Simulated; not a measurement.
# In2Sn2KBa2, PBE: a self-consistent calculation at fixed positions

Program: an electronic-structure code (development build), plane waves with its own PAW datasets. The cell is a crystal's, with a point defect. It was generated, and needn't be a real material.

## Input

Lengths are in Å, energies in eV and positions fractional. Keys for the starting density, mixing and convergence are left out.

```yaml
crystal:
  lattice:
    - [-0.052109, 0.075193, 5.418796]
    - [4.716298, 0.008246, -0.045772]
    - [2.402723, 10.70426, -2.583955]
  atoms:
    - { symbol: In, position: [0.483432, 0.072367, 0.877252] }
    - { symbol: In, position: [0.548432, 0.974565, 0.111664] }
    - { symbol: Sn, position: [0.36254, 0.645042, 0.745368] }
    - { symbol: Sn, position: [0.652027, 0.343564, 0.297514] }
    - { symbol: K, position: [0.006738, 0.545595, 0.992107] }
    - { symbol: Ba, position: [0.211073, 0.823262, 0.358034] }
    - { symbol: Ba, position: [0.790598, 0.184498, 0.621851] }
kpoints:
  mp_grid: { grid: [4, 4, 2], shift: [0.5, 0.0, 0.5] }
magnetization:
  spin_polarized: false
scf:
  occupations: { method: fermi_dirac }
  lower_state_search: "off"
hamiltonian:
  pseudopotentials: { kind: paw }
  xc: pbe
basis:
  ecutwfc: 420
```

## Result

- Free energy: -36683.2772 eV per cell, -5240.4682 eV per atom (its zero depends on the PAW datasets)
- Energy extrapolated to zero smearing: -36683.2324 eV per cell
- Valence electrons: 83
- k-points at the start of the run: 16
- Spin: not polarised

Electrons near each atom are the smooth valence density's integral over a sphere (radii in Å: In 1.40, Sn 1.40, K 1.40, Ba 1.40). The spheres may overlap, only waves up to 11 Å⁻¹ are summed, and the values aren't ionic charges.

| Atom | Electrons |
|---|---|
| In 1 | 11.63 |
| In 2 | 11.51 |
| Sn 3 | 12.29 |
| Sn 4 | 12.24 |
| K 5 | 7.83 |
| Ba 6 | 7.35 |
| Ba 7 | 7.34 |

Long-wave Fourier components of the smooth valence density, as its integral over the cell times exp(-iG·r), in electrons:

| h k l | d, Å | Re | Im |
|---|---|---|---|
| 0 0 1 | 10.735 | 10.3 | 0.86 |
| 0 0 2 | 5.367 | -13.2 | 6.63 |
| 1 0 0 | 5.287 | -24.6 | 2.42 |
| 1 0 -1 | 5.218 | -19.3 | -0.08 |
| 0 1 1 | 4.610 | 0.81 | 1.22 |
| 0 1 0 | 4.602 | 4.77 | -1.50 |
| 1 0 1 | 4.378 | 3.39 | -3.11 |
| 1 0 -2 | 4.262 | 7.01 | 5.35 |
| 0 1 2 | 3.945 | 7.79 | -4.18 |
| 0 1 -1 | 3.931 | 11.5 | 4.23 |
| 1 -1 -1 | 3.591 | 4.94 | -0.70 |
| 0 0 3 | 3.578 | 10.9 | -2.39 |
| 1 1 0 | 3.523 | 5.20 | 5.59 |
| 1 -1 0 | 3.422 | -31.8 | -1.72 |

This state isn't known to be the ground state.
